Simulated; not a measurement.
# Rb2F6V2, a composed functional: a self-consistent calculation at fixed positions

Program: an electronic-structure code (development build), plane waves with its own PAW datasets. The cell is a slab in vacuum. It was generated, and needn't be a real material.

## Input

Lengths are in Å, energies in eV and positions fractional. Keys for the starting density, mixing and convergence are left out.

```yaml
crystal:
  lattice:
    - [4.13075, 0.0, 0.0]
    - [-0.067674, 4.248711, 0.0]
    - [0.0, 0.0, 23.62256582]
  atoms:
    - { symbol: Rb, position: [0.980266, 0.022594, 0.35982543] }
    - { symbol: Rb, position: [0.994227, 0.959421, 0.54757929] }
    - { symbol: F, position: [0.526018, 0.96938, 0.45460553] }
    - { symbol: F, position: [0.522395, 0.955709, 0.64017457] }
    - { symbol: F, position: [0.528892, 0.478989, 0.36524699] }
    - { symbol: F, position: [0.511627, 0.487442, 0.54473383] }
    - { symbol: F, position: [0.025663, 0.467308, 0.4573487] }
    - { symbol: F, position: [0.009647, 0.461943, 0.63568047] }
    - { symbol: V, position: [0.524656, 0.490301, 0.45331834] }
    - { symbol: V, position: [0.527251, 0.474779, 0.63469845] }
kpoints:
  mp_grid: { grid: [4, 4, 1], shift: [0.5, 0.0, 0.0] }
magnetization:
  spin_polarized: false
scf:
  occupations: { method: fermi_dirac, width: 0.0344 }
  lower_state_search: "off"
hamiltonian:
  pseudopotentials: { kind: paw }
  xc: { exchange: r2scan, correlation: pbesol }
efield:
  axis: 3
  dipole_correction: true
basis:
  ecutwfc: 500
```

## Result

- Free energy: -17285.3905 eV per cell, -1728.5390 eV per atom (its zero depends on the PAW datasets)
- Energy extrapolated to zero smearing: -17285.3539 eV per cell
- Valence electrons: 86
- k-points at the start of the run: 8
- Spin: not polarised

Electrons near each atom are the smooth valence density's integral over a sphere (radii in Å: Rb 1.40, F 0.96, V 1.40). The spheres may overlap, only waves up to 11 Å⁻¹ are summed, and the values aren't ionic charges.

| Atom | Electrons |
|---|---|
| Rb 1 | 7.47 |
| Rb 2 | 7.48 |
| F 3 | 6.76 |
| F 4 | 6.75 |
| F 5 | 6.74 |
| F 6 | 6.75 |
| F 7 | 6.76 |
| F 8 | 6.76 |
| V 9 | 12.14 |
| V 10 | 12.01 |

Long-wave Fourier components of the smooth valence density, as its integral over the cell times exp(-iG·r), in electrons:

| h k l | d, Å | Re | Im |
|---|---|---|---|
| 0 0 1 | 23.623 | -68.7 | 5.26 |
| 0 0 2 | 11.811 | 28.9 | -5.17 |
| 0 0 3 | 7.874 | 7.76 | -1.93 |
| 0 0 4 | 5.906 | -20.9 | 12.4 |
| 0 0 5 | 4.724 | 9.56 | -19.8 |
| 0 1 0 | 4.249 | -21.0 | -2.68 |
| 0 1 1 | 4.182 | 16.6 | -2.47 |
| 0 1 -1 | 4.182 | 18.2 | 5.89 |
| 1 0 0 | 4.130 | -20.5 | 6.21 |
| 1 0 1 | 4.069 | 16.7 | -8.76 |
| 1 0 -1 | 4.069 | 16.5 | -0.64 |
| 0 1 2 | 3.998 | -7.26 | 4.39 |
| 0 1 -2 | 3.998 | -9.62 | -3.42 |
| 0 0 6 | 3.937 | 9.68 | 19.7 |

This state isn't known to be the ground state.
